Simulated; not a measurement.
# Ce, r2SCAN: a self-consistent calculation at fixed positions

Program: an electronic-structure code (development build), plane waves with its own PAW datasets. The system is an isolated atom, molecule or cluster in a periodic box.

## Input

Lengths are in Å, energies in eV and positions fractional. Keys for the starting density, mixing and convergence are left out.

```yaml
crystal:
  lattice:
    - [10.4971, 0.0, 0.0]
    - [0.0, 9.731475, 0.0]
    - [0.0, 0.0, 9.292775]
  atoms:
    - { symbol: Ce, position: [0.889059, 0.668401, 0.094513] }
kpoints:
  mp_grid: { grid: [1, 1, 1], shift: [0.0, 0.0, 0.0] }
magnetization:
  spin_polarized: false
scf:
  occupations: { method: gaussian, width: 0.1939 }
  lower_state_search: standard
hamiltonian:
  pseudopotentials: { kind: paw }
  xc: r2scan
basis:
  ecutwfc: 500
```

## Result

- Free energy: -6584.4648 eV per cell, -6584.4648 eV per atom (its zero depends on the PAW datasets)
- Energy extrapolated to zero smearing: -6584.2753 eV per cell
- Valence electrons: 12
- k-points at the start of the run: 1
- Spin: not polarised

Electrons near each atom are the smooth valence density's integral over a sphere (radii in Å: Ce 1.40). The spheres may overlap, only waves up to 11 Å⁻¹ are summed, and the values aren't ionic charges.

| Atom | Electrons |
|---|---|
| Ce 1 | 9.19 |

Long-wave Fourier components of the smooth valence density, as its integral over the cell times exp(-iG·r), in electrons:

| h k l | d, Å | Re | Im |
|---|---|---|---|
| 1 0 0 | 10.497 | 8.24 | 6.89 |
| 0 1 0 | 9.732 | -5.17 | 9.18 |
| 0 0 1 | 9.293 | 8.62 | -5.82 |
| 1 1 0 | 7.136 | -8.95 | 3.38 |
| 1 -1 0 | 7.136 | 1.75 | -9.40 |
| 1 0 1 | 6.958 | 9.40 | 0.97 |
| 1 0 -1 | 6.958 | 2.61 | 9.08 |
| 0 1 1 | 6.721 | 0.75 | 9.27 |
| 0 1 -1 | 6.721 | -8.32 | 4.16 |
| 1 1 1 | 5.660 | -4.93 | 6.97 |
| 1 1 -1 | 5.660 | -8.30 | -1.97 |
| 1 -1 1 | 5.660 | -3.40 | -7.83 |
| 1 -1 -1 | 5.660 | 5.99 | -6.08 |
| 2 0 0 | 5.249 | 1.45 | 8.10 |

This state isn't known to be the ground state.
